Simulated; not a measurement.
# NaCrS2, HSE06: a self-consistent calculation at fixed positions

Program: an electronic-structure code (development build), plane waves with its own PAW datasets. The cell is strained, with displaced atoms. It was generated, and needn't be a real material.

## Input

Lengths are in Å, energies in eV and positions fractional. Keys for the starting density, mixing and convergence are left out.

```yaml
crystal:
  lattice:
    - [3.660351, 0.037151, -0.008251]
    - [-1.798001, 3.18671, -0.116998]
    - [-1.834427, 0.795978, 6.504272]
  atoms:
    - { symbol: Na, position: [0.430057, 0.480895, 0.490587] }
    - { symbol: Cr, position: [0.981858, 0.018212, 0.993312], spin: 3.0 }
    - { symbol: S, position: [0.283743, 0.75884, 0.798904] }
    - { symbol: S, position: [0.723648, 0.265346, 0.212707] }
kpoints:
  mp_grid: { grid: [4, 3, 2], shift: [0, 0, 0] }
magnetization:
  spin_polarized: true
scf:
  occupations: { method: fermi_dirac }
hamiltonian:
  pseudopotentials: { kind: paw }
  xc: hse06
basis:
  ecutwfc: 420
```

## Result

The hybrid ran on the mesh above. Its free energy and density were then corrected to a 6×6×3 mesh, by adding the change that a PBE run showed between the two meshes.

- Free energy: -6672.8268 eV per cell, -1668.2067 eV per atom (its zero depends on the PAW datasets)
- Valence electrons: 35
- k-points at the start of the run: 14
- Spin: collinear
- Total spin moment of the cell: about 3.0 μB

Electrons near each atom are the smooth valence density's integral over a sphere (radii in Å: Na 1.40, Cr 1.40, S 1.32). The spheres may overlap, only waves up to 11 Å⁻¹ are summed, and the values aren't ionic charges. The spin moments are the program's own, from other spheres that don't overlap.

| Atom | Electrons | Spin moment, μB |
|---|---|---|
| Na 1 | 8.31 | 0.00 |
| Cr 2 | 13.05 | 2.91 |
| S 3 | 5.41 | -0.11 |
| S 4 | 5.37 | -0.12 |

Long-wave Fourier components of the smooth valence density, as the integral over the cell of the density times exp(-iG·r), in electrons:

| h k l | d, Å | Re | Im |
|---|---|---|---|
| 0 0 1 | 6.526 | 7.11 | -0.08 |
| 0 0 2 | 3.263 | 11.3 | 2.02 |
| 0 1 0 | 3.195 | 2.69 | -1.91 |
| 1 0 0 | 3.142 | 2.28 | -1.79 |
| 1 -1 -1 | 3.093 | 2.45 | -0.02 |
| 1 0 -1 | 3.083 | 10.1 | 3.13 |
| 1 -1 0 | 3.029 | 10.1 | 3.96 |
| 0 1 1 | 2.973 | 10.7 | 1.10 |
| 0 1 -1 | 2.776 | 19.5 | -1.16 |
| 1 0 1 | 2.631 | 17.5 | 4.11 |
| 1 -1 -2 | 2.608 | 18.1 | 2.92 |
| 1 0 -2 | 2.531 | 1.11 | -1.76 |
| 1 -1 1 | 2.497 | 0.51 | -0.10 |
| 0 1 2 | 2.389 | 0.46 | -1.42 |

This state isn't known to be the ground state. The atoms' spin moments are those before the correction to the finer mesh. A hybrid can settle in a wrong state on a partly filled d or f shell, so these values are doubtful.
